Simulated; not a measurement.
# F6CaPb, ωPBEh: a self-consistent calculation at fixed positions

Program: an electronic-structure code (development build), plane waves with its own PAW datasets. The cell is strained, with displaced atoms. It was generated, and needn't be a real material.

## Input

Lengths are in Å, energies in eV and positions fractional. Keys for the starting density, mixing and convergence are left out.

```yaml
crystal:
  lattice:
    - [-0.007004, 4.174009, 4.281785]
    - [4.292891, -0.011829, 4.28661]
    - [4.358818, 4.244761, -0.077756]
  atoms:
    - { symbol: F, position: [0.745067, 0.244944, 0.276407] }
    - { symbol: F, position: [0.232473, 0.76288, 0.252367] }
    - { symbol: F, position: [0.252755, 0.773835, 0.739878] }
    - { symbol: F, position: [0.721967, 0.252621, 0.757197] }
    - { symbol: F, position: [0.240896, 0.257233, 0.741593] }
    - { symbol: F, position: [0.76294, 0.749954, 0.25651] }
    - { symbol: Ca, position: [0.509401, 0.489007, 0.483423] }
    - { symbol: Pb, position: [0.032228, 0.990491, 0.981338] }
kpoints:
  mp_grid: { grid: [2, 2, 2], shift: [0, 0, 0] }
magnetization:
  spin_polarized: false
scf:
  occupations: { method: fermi_dirac }
hamiltonian:
  pseudopotentials: { kind: paw }
  xc: wpbeh
basis:
  ecutwfc: 420
```

## Result

The hybrid ran on the mesh above. Its free energy and density were then corrected to a 4×4×4 mesh, by adding the change that a PBE run showed between the two meshes.

- Free energy: -18571.0972 eV per cell, -2321.3872 eV per atom (its zero depends on the PAW datasets)
- Valence electrons: 66
- k-points at the start of the run: 8
- Spin: not polarised

Electrons near each atom are the smooth valence density's integral over a sphere (radii in Å: F 0.96, Ca 1.40, Pb 1.40). The spheres may overlap, only waves up to 11 Å⁻¹ are summed, and the values aren't ionic charges.

| Atom | Electrons |
|---|---|
| F 1 | 6.74 |
| F 2 | 6.77 |
| F 3 | 6.75 |
| F 4 | 6.71 |
| F 5 | 6.74 |
| F 6 | 6.70 |
| Ca 7 | 8.93 |
| Pb 8 | 11.97 |

Long-wave Fourier components of the smooth valence density, as its integral over the cell times exp(-iG·r), in electrons:

| h k l | d, Å | Re | Im |
|---|---|---|---|
| 0 0 1 | 5.034 | 0.80 | 0.43 |
| 0 1 0 | 4.933 | 4.05 | -0.06 |
| 1 0 0 | 4.923 | 2.69 | -1.53 |
| 1 1 1 | 4.915 | 3.33 | -1.16 |
| 0 1 1 | 4.329 | 29.1 | 3.09 |
| 1 1 0 | 4.322 | 29.1 | -0.29 |
| 1 0 1 | 4.214 | 28.9 | -2.55 |
| 1 0 -1 | 3.084 | 1.55 | -1.86 |
| 0 1 -1 | 3.047 | 1.80 | -0.19 |
| 1 1 2 | 3.040 | 1.90 | 3.03 |
| 1 2 1 | 3.033 | 2.09 | 3.85 |
| 1 -1 0 | 2.999 | 1.83 | -5.38 |
| 2 1 1 | 2.989 | 2.11 | -4.24 |
| 0 1 2 | 2.630 | 2.01 | 0.29 |

This state isn't known to be the ground state.
